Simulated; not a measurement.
# CuO2Ca2Cl2, PBE +U: a self-consistent calculation at fixed positions

Program: an electronic-structure code (development build), plane waves with its own PAW datasets. The cell is strained, with displaced atoms. It was generated, and needn't be a real material.

## Input

Lengths are in Å, energies in eV and positions fractional. Keys for the starting density, mixing and convergence are left out.

```yaml
crystal:
  lattice:
    - [-0.023309, 3.904039, 0.041946]
    - [3.975532, -0.023309, 0.007445]
    - [1.961692, 1.859126, -7.627152]
  atoms:
    - { symbol: Cu, position: [0.03519, 0.01588, 0.981322], spin: 1.0 }
    - { symbol: O, position: [0.511602, 0.999657, 0.006619] }
    - { symbol: O, position: [0.001051, 0.503858, 0.994274] }
    - { symbol: Ca, position: [0.439923, 0.432032, 0.178142] }
    - { symbol: Ca, position: [0.593978, 0.601462, 0.823689] }
    - { symbol: Cl, position: [0.147943, 0.194734, 0.636869] }
    - { symbol: Cl, position: [0.847604, 0.850647, 0.37694] }
kpoints:
  mp_grid: { grid: [5, 5, 3], shift: [0.5, 0.5, 0.0] }
magnetization:
  spin_polarized: true
scf:
  occupations: { method: methfessel_paxton, width: 0.0494 }
  lower_state_search: full
hamiltonian:
  pseudopotentials: { kind: paw }
  xc: pbe
  hubbard:
    projectors: all-electron-ortho-atomic
    sites: [{ species: Cu, l: d, u: 6.9, j: 0.51 }]
basis:
  ecutwfc: 420
```

## Result

- Free energy: -13559.9379 eV per cell, -1937.1340 eV per atom (its zero depends on the PAW datasets)
- Energy extrapolated to zero smearing: -13559.9377 eV per cell
- Valence electrons: 65
- k-points at the start of the run: 38
- Spin: collinear
- Total spin moment of the cell: about 0.9 μB

Electrons near each atom are the smooth valence density's integral over a sphere (radii in Å: Cu 1.40, O 0.95, Ca 1.40, Cl 1.28). The spheres may overlap, only waves up to 11 Å⁻¹ are summed, and the values aren't ionic charges. The spin moments are the program's own, from other spheres that don't overlap.

| Atom | Electrons | Spin moment, μB |
|---|---|---|
| Cu 1 | 19.01 | 0.60 |
| O 2 | 5.72 | 0.13 |
| O 3 | 5.72 | 0.13 |
| Ca 4 | 8.54 | 0.00 |
| Ca 5 | 8.54 | 0.00 |
| Cl 6 | 6.21 | 0.01 |
| Cl 7 | 6.20 | 0.01 |

Eigenvalues of the Hubbard occupation matrices (spin up; spin down):

- Cu 1 3d: 0.99 0.99 1.00 1.00 1.00; 0.43 0.99 1.00 1.00 1.00

Long-wave Fourier components of the smooth valence density, as its integral over the cell times exp(-iG·r), in electrons:

| h k l | d, Å | Re | Im |
|---|---|---|---|
| 0 0 1 | 7.651 | 28.6 | 2.40 |
| 0 1 0 | 3.851 | 8.67 | -0.83 |
| 0 1 1 | 3.844 | 7.67 | 0.67 |
| 0 0 2 | 3.825 | 16.9 | 3.79 |
| 1 0 0 | 3.802 | 9.16 | -1.77 |
| 1 0 1 | 3.763 | 6.81 | 0.24 |
| 0 1 -1 | 3.141 | 7.87 | -2.02 |
| 1 0 -1 | 3.132 | 6.63 | -5.42 |
| 0 1 2 | 3.129 | 9.18 | 2.81 |
| 1 0 2 | 3.068 | 10.3 | 1.46 |
| 1 -1 0 | 2.802 | 22.0 | -0.49 |
| 1 1 1 | 2.769 | 21.1 | -5.64 |
| 1 -1 -1 | 2.642 | 6.64 | -3.65 |
| 1 -1 1 | 2.620 | 5.05 | -0.30 |

This state isn't known to be the ground state.
